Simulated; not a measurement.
# S8Y4K2Cu2, revPBE: a self-consistent calculation at fixed positions

Program: an electronic-structure code (development build), plane waves with its own PAW datasets. The cell is disordered. It was generated, and needn't be a real material.

## Input

Lengths are in Å, energies in eV and positions fractional. Keys for the starting density, mixing and convergence are left out.

```yaml
crystal:
  lattice:
    - [7.650119, 0.511016, -0.203211]
    - [-0.556088, 6.652761, -0.702062]
    - [-0.04915, -0.08179, 7.991575]
  atoms:
    - { symbol: S, position: [0.470793, 0.96696, 0.486819] }
    - { symbol: S, position: [0.780884, 0.030899, 0.479275] }
    - { symbol: S, position: [0.05864, 0.268913, 0.691831] }
    - { symbol: S, position: [0.420018, 0.187625, 0.24787] }
    - { symbol: "Y", position: [0.508664, 0.959129, 0.850147] }
    - { symbol: "Y", position: [0.076666, 0.846198, 0.730507] }
    - { symbol: "Y", position: [0.338764, 0.550217, 0.472223] }
    - { symbol: "Y", position: [0.907952, 0.4278, 0.407] }
    - { symbol: S, position: [0.781137, 0.619835, 0.833983] }
    - { symbol: S, position: [0.491203, 0.394825, 0.887853] }
    - { symbol: K, position: [0.15315, 0.522933, 0.049499] }
    - { symbol: K, position: [0.625388, 0.684834, 0.17655] }
    - { symbol: S, position: [0.589378, 0.286672, 0.611005] }
    - { symbol: S, position: [0.718343, 0.115542, 0.194106] }
    - { symbol: Cu, position: [0.865297, 0.18314, 0.926929] }
    - { symbol: Cu, position: [0.059837, 0.977738, 0.305843] }
kpoints:
  mp_grid: { grid: [3, 3, 3], shift: [0.5, 0.5, 0.0] }
magnetization:
  spin_polarized: false
scf:
  occupations: { method: fermi_dirac }
  lower_state_search: "off"
hamiltonian:
  pseudopotentials: { kind: paw }
  xc: revpbe
basis:
  ecutwfc: 420
```

## Result

- Free energy: -38991.1918 eV per cell, -2436.9495 eV per atom (its zero depends on the PAW datasets)
- Energy extrapolated to zero smearing: -38991.0152 eV per cell
- Valence electrons: 148
- k-points at the start of the run: 14
- Spin: not polarised

Electrons near each atom are the smooth valence density's integral over a sphere (radii in Å: S 1.32, Y 1.40, K 1.40, Cu 1.40). The spheres may overlap, only waves up to 11 Å⁻¹ are summed, and the values aren't ionic charges.

| Atom | Electrons |
|---|---|
| S 1 | 5.28 |
| S 2 | 5.28 |
| S 3 | 5.22 |
| S 4 | 5.17 |
| Y 5 | 8.71 |
| Y 6 | 8.73 |
| Y 7 | 8.76 |
| Y 8 | 8.76 |
| S 9 | 5.19 |
| S 10 | 5.20 |
| K 11 | 7.89 |
| K 12 | 7.92 |
| S 13 | 5.27 |
| S 14 | 5.28 |
| Cu 15 | 18.17 |
| Cu 16 | 18.02 |

Long-wave Fourier components of the smooth valence density, as the integral over the cell of the density times exp(-iG·r), in electrons:

| h k l | d, Å | Re | Im |
|---|---|---|---|
| 0 0 1 | 7.935 | 0.41 | -3.15 |
| 1 0 0 | 7.664 | 16.1 | 11.9 |
| 0 1 0 | 6.668 | 17.6 | -14.8 |
| 1 0 -1 | 5.612 | 6.36 | 18.0 |
| 0 1 -1 | 5.420 | -5.52 | -2.48 |
| 1 0 1 | 5.418 | -4.89 | 8.58 |
| 1 -1 0 | 5.075 | -4.67 | 12.6 |
| 1 1 0 | 4.987 | 25.5 | -0.29 |
| 0 1 1 | 4.839 | 3.65 | -11.7 |
| 1 1 -1 | 4.446 | 0.94 | 1.21 |
| 1 -1 1 | 4.406 | -7.60 | -2.19 |
| 1 -1 -1 | 4.156 | -2.21 | 26.9 |
| 1 1 1 | 4.030 | -2.00 | -4.71 |
| 0 0 2 | 3.967 | -3.50 | 28.0 |

This state isn't known to be the ground state.
